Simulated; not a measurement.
# TiRuIr2, PBE: a self-consistent calculation at fixed positions

Program: an electronic-structure code (development build), plane waves with its own PAW datasets. The cell is a known structure type with other elements put in, then strained and with its atoms displaced. It was generated, and needn't be a real material.

## Input

Lengths are in Å, energies in eV and positions fractional. Keys for the starting density, mixing and convergence are left out.

```yaml
crystal:
  lattice:
    - [-0.036592, 2.918814, 2.857511]
    - [2.847756, -0.026705, 2.847624]
    - [2.870283, 2.931454, -0.049232]
  atoms:
    - { symbol: Ti, position: [0.504787, 0.488503, 0.519513] }
    - { symbol: Ru, position: [0.021638, 0.980944, 0.999629] }
    - { symbol: Ir, position: [0.238508, 0.234148, 0.270214] }
    - { symbol: Ir, position: [0.75326, 0.732566, 0.767704] }
kpoints:
  mp_grid: { grid: [5, 5, 5], shift: [0.0, 0.0, 0.5] }
magnetization:
  spin_polarized: false
scf:
  occupations: { method: fermi_dirac, width: 0.065 }
  lower_state_search: "off"
hamiltonian:
  pseudopotentials: { kind: paw }
  xc: pbe
basis:
  ecutwfc: 420
```

## Result

- Free energy: -32246.7553 eV per cell, -8061.6888 eV per atom (its zero depends on the PAW datasets)
- Energy extrapolated to zero smearing: -32246.7063 eV per cell
- Valence electrons: 62
- k-points at the start of the run: 63
- Spin: not polarised

Electrons near each atom are the smooth valence density's integral over a sphere (radii in Å: Ti 1.40, Ru 1.40, Ir 1.40). The spheres may overlap, only waves up to 11 Å⁻¹ are summed, and the values aren't ionic charges.

| Atom | Electrons |
|---|---|
| Ti 1 | 12.04 |
| Ru 2 | 16.10 |
| Ir 3 | 16.68 |
| Ir 4 | 16.68 |

Long-wave Fourier components of the smooth valence density, as its integral over the cell times exp(-iG·r), in electrons:

| h k l | d, Å | Re | Im |
|---|---|---|---|
| 0 0 1 | 3.378 | 2.51 | 1.03 |
| 1 0 0 | 3.359 | 3.54 | -1.17 |
| 0 1 0 | 3.342 | 2.44 | 0.68 |
| 1 1 1 | 3.302 | 1.88 | 0.49 |
| 1 0 1 | 2.938 | -2.80 | -0.57 |
| 0 1 1 | 2.877 | -2.72 | 1.07 |
| 1 1 0 | 2.877 | -2.47 | -2.37 |
| 0 1 -1 | 2.070 | 22.8 | 4.36 |
| 1 -1 0 | 2.061 | 22.7 | -2.99 |
| 1 0 -1 | 2.055 | 22.7 | 1.35 |
| 1 1 2 | 2.050 | 22.7 | -2.34 |
| 2 1 1 | 2.042 | 22.5 | -1.00 |
| 1 2 1 | 2.014 | 22.0 | 1.90 |
| 1 0 2 | 1.773 | 0.42 | 0.56 |

This state isn't known to be the ground state.
